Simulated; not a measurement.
# Na4Cu2Se6, PBEsol: a self-consistent calculation at fixed positions

Program: an electronic-structure code (development build), plane waves with its own PAW datasets. The cell is a known structure type with other elements put in, then strained and with its atoms displaced. It was generated, and needn't be a real material.

## Input

Lengths are in Å, energies in eV and positions fractional. Keys for the starting density, mixing and convergence are left out.

```yaml
crystal:
  lattice:
    - [6.971228, -0.043496, 0.007004]
    - [3.523332, -6.050474, -0.009446]
    - [2.348552, -0.029509, -6.9283]
  atoms:
    - { symbol: Na, position: [0.010212, 0.977674, 0.006485] }
    - { symbol: Na, position: [0.144631, 0.685593, 0.509884] }
    - { symbol: Na, position: [0.834574, 0.31498, 0.498992] }
    - { symbol: Cu, position: [0.682198, 0.665465, 0.992225] }
    - { symbol: Cu, position: [0.319668, 0.353452, 0.007663] }
    - { symbol: Na, position: [0.486883, 0.998815, 0.507386] }
    - { symbol: Se, position: [0.905393, 0.653283, 0.230171] }
    - { symbol: Se, position: [0.423154, 0.631525, 0.781643] }
    - { symbol: Se, position: [0.057932, 0.367286, 0.787718] }
    - { symbol: Se, position: [0.561579, 0.366158, 0.213207] }
    - { symbol: Se, position: [0.303093, 0.994852, 0.209035] }
    - { symbol: Se, position: [0.724187, 0.989228, 0.782723] }
kpoints:
  mp_grid: { grid: [3, 3, 3], shift: [0.0, 0.5, 0.5] }
magnetization:
  spin_polarized: false
scf:
  occupations: { method: fermi_dirac, width: 0.0155 }
  lower_state_search: "off"
hamiltonian:
  pseudopotentials: { kind: paw }
  xc: pbesol
basis:
  ecutwfc: 420
```

## Result

- Free energy: -51629.8035 eV per cell, -4302.4836 eV per atom (its zero depends on the PAW datasets)
- Energy extrapolated to zero smearing: -51629.7972 eV per cell
- Valence electrons: 170
- k-points at the start of the run: 14
- Spin: not polarised

Electrons near each atom are the smooth valence density's integral over a sphere (radii in Å: Na 1.40, Cu 1.40, Se 1.40). The spheres may overlap, only waves up to 11 Å⁻¹ are summed, and the values aren't ionic charges.

| Atom | Electrons |
|---|---|
| Na 1 | 8.31 |
| Na 2 | 8.27 |
| Na 3 | 8.26 |
| Cu 4 | 18.23 |
| Cu 5 | 18.17 |
| Na 6 | 8.27 |
| Se 7 | 14.84 |
| Se 8 | 14.83 |
| Se 9 | 14.82 |
| Se 10 | 14.79 |
| Se 11 | 14.81 |
| Se 12 | 14.83 |

Long-wave Fourier components of the smooth valence density, as its integral over the cell times exp(-iG·r), in electrons:

| h k l | d, Å | Re | Im |
|---|---|---|---|
| 0 0 1 | 6.931 | 37.6 | 0.52 |
| 0 1 0 | 6.028 | -18.3 | 4.86 |
| 1 1 0 | 5.818 | -16.8 | 2.07 |
| 1 0 0 | 5.767 | -13.2 | 1.79 |
| 1 1 1 | 5.250 | -14.8 | 2.77 |
| 1 0 1 | 5.198 | -13.1 | 2.26 |
| 0 1 1 | 4.558 | -14.2 | -0.18 |
| 0 1 -1 | 4.539 | -12.1 | 2.33 |
| 1 1 -1 | 3.939 | -7.34 | -0.76 |
| 1 0 -1 | 3.929 | -6.18 | -4.21 |
| 0 0 2 | 3.465 | -6.14 | -1.29 |
| 1 2 0 | 3.449 | 7.89 | -4.46 |
| 2 1 1 | 3.439 | 13.3 | -6.38 |
| 1 1 2 | 3.437 | -1.88 | -2.03 |

This state isn't known to be the ground state.
